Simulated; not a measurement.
# Cu4C4O12, PBE +U: a self-consistent calculation at fixed positions

Program: an electronic-structure code (development build), plane waves with its own PAW datasets. The cell is a known structure type with other elements put in, at an estimated volume. It was generated, and needn't be a real material.

## Input

Lengths are in Å, energies in eV and positions fractional. Keys for the starting density, mixing and convergence are left out.

```yaml
crystal:
  lattice:
    - [2.33369012, 4.04207022, 0.0]
    - [7.00107036, -4.04207022, 0.0]
    - [0.0, -2.69471017, 5.026044]
  atoms:
    - { symbol: Cu, position: [0.0, 0.0, 0.0] }
    - { symbol: Cu, position: [0.5, 0.5, 0.0] }
    - { symbol: Cu, position: [0.25, 0.25, 0.5] }
    - { symbol: Cu, position: [0.75, 0.75, 0.5] }
    - { symbol: C, position: [0.375, 0.875, 0.75] }
    - { symbol: C, position: [0.875, 0.375, 0.75] }
    - { symbol: C, position: [0.125, 0.625, 0.25] }
    - { symbol: C, position: [0.625, 0.125, 0.25] }
    - { symbol: O, position: [0.014, 0.514, 0.75] }
    - { symbol: O, position: [0.514, 0.014, 0.75] }
    - { symbol: O, position: [0.014, 0.236, 0.75] }
    - { symbol: O, position: [0.514, 0.736, 0.75] }
    - { symbol: O, position: [0.097, 0.875, 0.75] }
    - { symbol: O, position: [0.597, 0.375, 0.75] }
    - { symbol: O, position: [0.486, 0.986, 0.25] }
    - { symbol: O, position: [0.986, 0.486, 0.25] }
    - { symbol: O, position: [0.486, 0.264, 0.25] }
    - { symbol: O, position: [0.986, 0.764, 0.25] }
    - { symbol: O, position: [0.403, 0.625, 0.25] }
    - { symbol: O, position: [0.903, 0.125, 0.25] }
kpoints:
  mp_grid: { grid: [4, 3, 4], shift: [0.0, 0.5, 0.0] }
magnetization:
  spin_polarized: true
scf:
  occupations: { method: fermi_dirac }
hamiltonian:
  pseudopotentials: { kind: paw }
  xc: pbe
  hubbard:
    projectors: all-electron-ortho-atomic
    sites: [{ species: Cu, l: d, u_eff: 3.03 }]
basis:
  ecutwfc: 420
```

## Result

- Free energy: -34300.9973 eV per cell, -1715.0499 eV per atom (its zero depends on the PAW datasets)
- Energy extrapolated to zero smearing: -34300.9373 eV per cell
- Valence electrons: 164
- k-points at the start of the run: 26 (the crystal's symmetry wasn't imposed)
- Spin: collinear
- Total spin moment of the cell: about 3.9 μB

Electrons near each atom are the smooth valence density's integral over a sphere (radii in Å: Cu 1.40, C 1.06, O 0.95). The spheres may overlap, only waves up to 11 Å⁻¹ are summed, and the values aren't ionic charges. The spin moments are the program's own, from other spheres that don't overlap.

| Atom | Electrons | Spin moment, μB |
|---|---|---|
| Cu 1 | 18.48 | 0.62 |
| Cu 2 | 18.48 | 0.62 |
| Cu 3 | 18.48 | 0.62 |
| Cu 4 | 18.48 | 0.62 |
| C 5 | 5.80 | 0.00 |
| C 6 | 5.80 | 0.00 |
| C 7 | 5.80 | 0.00 |
| C 8 | 5.80 | 0.00 |
| O 9 | 5.93 | 0.09 |
| O 10 | 5.93 | 0.09 |
| O 11 | 5.93 | 0.09 |
| O 12 | 5.93 | 0.09 |
| O 13 | 5.93 | 0.07 |
| O 14 | 5.93 | 0.07 |
| O 15 | 5.93 | 0.09 |
| O 16 | 5.93 | 0.09 |
| O 17 | 5.93 | 0.09 |
| O 18 | 5.93 | 0.09 |
| O 19 | 5.93 | 0.07 |
| O 20 | 5.93 | 0.07 |

Long-wave Fourier components of the smooth valence density, as the integral over the cell of the density times exp(-iG·r), in electrons:

| h k l | d, Å | Re | Im |
|---|---|---|---|
| 1 1 0 | 3.904 | 0.02 | 0.00 |
| 1 -1 -1 | 3.904 | -0.02 | 0.00 |
| 1 -1 0 | 3.562 | 39.7 | 0.00 |
| 0 2 1 | 3.562 | 39.6 | 0.00 |
| 1 1 -1 | 3.562 | 39.6 | 0.00 |
| 1 1 1 | 2.757 | 73.5 | 0.00 |
| 0 2 -1 | 2.757 | 73.7 | 0.00 |
| 1 -1 -2 | 2.757 | 73.5 | 0.00 |
| 0 0 2 | 2.513 | -0.22 | 0.00 |
| 1 -1 1 | 2.417 | -0.07 | 0.00 |
| 1 1 -2 | 2.417 | 0.07 | 0.00 |
| 1 -3 -1 | 2.334 | 37.8 | 0.00 |
| 2 0 -1 | 2.334 | 37.6 | 0.00 |
| 1 3 0 | 2.334 | 37.8 | 0.00 |

This state isn't known to be the ground state.
